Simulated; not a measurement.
# Pt2Cu2As2Se4, r2SCAN: a self-consistent calculation at fixed positions

Program: an electronic-structure code (development build), plane waves with its own PAW datasets. The cell is a known structure type with other elements put in, at an estimated volume. It was generated, and needn't be a real material.

## Input

Lengths are in Å, energies in eV and positions fractional. Keys for the starting density, mixing and convergence are left out.

```yaml
crystal:
  lattice:
    - [-6.036859, 0.0, 0.0]
    - [0.0, 0.0, 3.874648]
    - [0.0, 8.188754, 1.937324]
  atoms:
    - { symbol: Pt, position: [0.75, 0.873, 0.36] }
    - { symbol: Pt, position: [0.25, 0.233, 0.64] }
    - { symbol: Cu, position: [0.751, 0.598, 0.908] }
    - { symbol: Cu, position: [0.251, 0.506, 0.092] }
    - { symbol: As, position: [0.133, 0.822, 0.46] }
    - { symbol: As, position: [0.633, 0.282, 0.54] }
    - { symbol: Se, position: [0.35, 0.634, 0.832] }
    - { symbol: Se, position: [0.85, 0.466, 0.168] }
    - { symbol: Se, position: [0.35, 0.934, 0.232] }
    - { symbol: Se, position: [0.85, 0.166, 0.768] }
kpoints:
  mp_grid: { grid: [3, 5, 3], shift: [0.5, 0.5, 0.5] }
magnetization:
  spin_polarized: false
scf:
  occupations: { method: fermi_dirac, width: 0.1213 }
  lower_state_search: "off"
hamiltonian:
  pseudopotentials: { kind: paw }
  xc: r2scan
basis:
  ecutwfc: 500
```

## Result

- Free energy: -69981.3227 eV per cell, -6998.1323 eV per atom (its zero depends on the PAW datasets)
- Energy extrapolated to zero smearing: -69981.2771 eV per cell
- Valence electrons: 168
- k-points at the start of the run: 23
- Spin: not polarised

Electrons near each atom are the smooth valence density's integral over a sphere (radii in Å: Pt 1.40, Cu 1.40, As 1.40, Se 1.40). The spheres may overlap, only waves up to 11 Å⁻¹ are summed, and the values aren't ionic charges.

| Atom | Electrons |
|---|---|
| Pt 1 | 17.13 |
| Pt 2 | 17.13 |
| Cu 3 | 18.89 |
| Cu 4 | 18.89 |
| As 5 | 14.31 |
| As 6 | 14.31 |
| Se 7 | 15.24 |
| Se 8 | 15.24 |
| Se 9 | 15.30 |
| Se 10 | 15.30 |

Long-wave Fourier components of the smooth valence density, as its integral over the cell times exp(-iG·r), in electrons:

| h k l | d, Å | Re | Im |
|---|---|---|---|
| 0 0 1 | 8.189 | 0.33 | 0.00 |
| 1 0 1 | 4.859 | -3.31 | -2.14 |
| 1 0 -1 | 4.859 | 3.31 | 2.14 |
| 0 0 2 | 4.094 | -9.20 | 0.00 |
| 0 1 0 | 3.771 | -18.7 | 6.23 |
| 0 1 1 | 3.771 | -18.7 | 6.23 |
| 1 0 2 | 3.389 | -32.0 | -1.54 |
| 1 0 -2 | 3.389 | 32.0 | 1.54 |
| 1 1 0 | 3.198 | 6.75 | -3.59 |
| 1 1 1 | 3.198 | -6.75 | 3.59 |
| 1 -1 0 | 3.198 | -7.43 | -0.38 |
| 1 -1 -1 | 3.198 | 7.43 | 0.38 |
| 0 1 2 | 3.160 | -58.2 | 19.7 |
| 0 1 -1 | 3.160 | -58.2 | 19.7 |

This state isn't known to be the ground state.
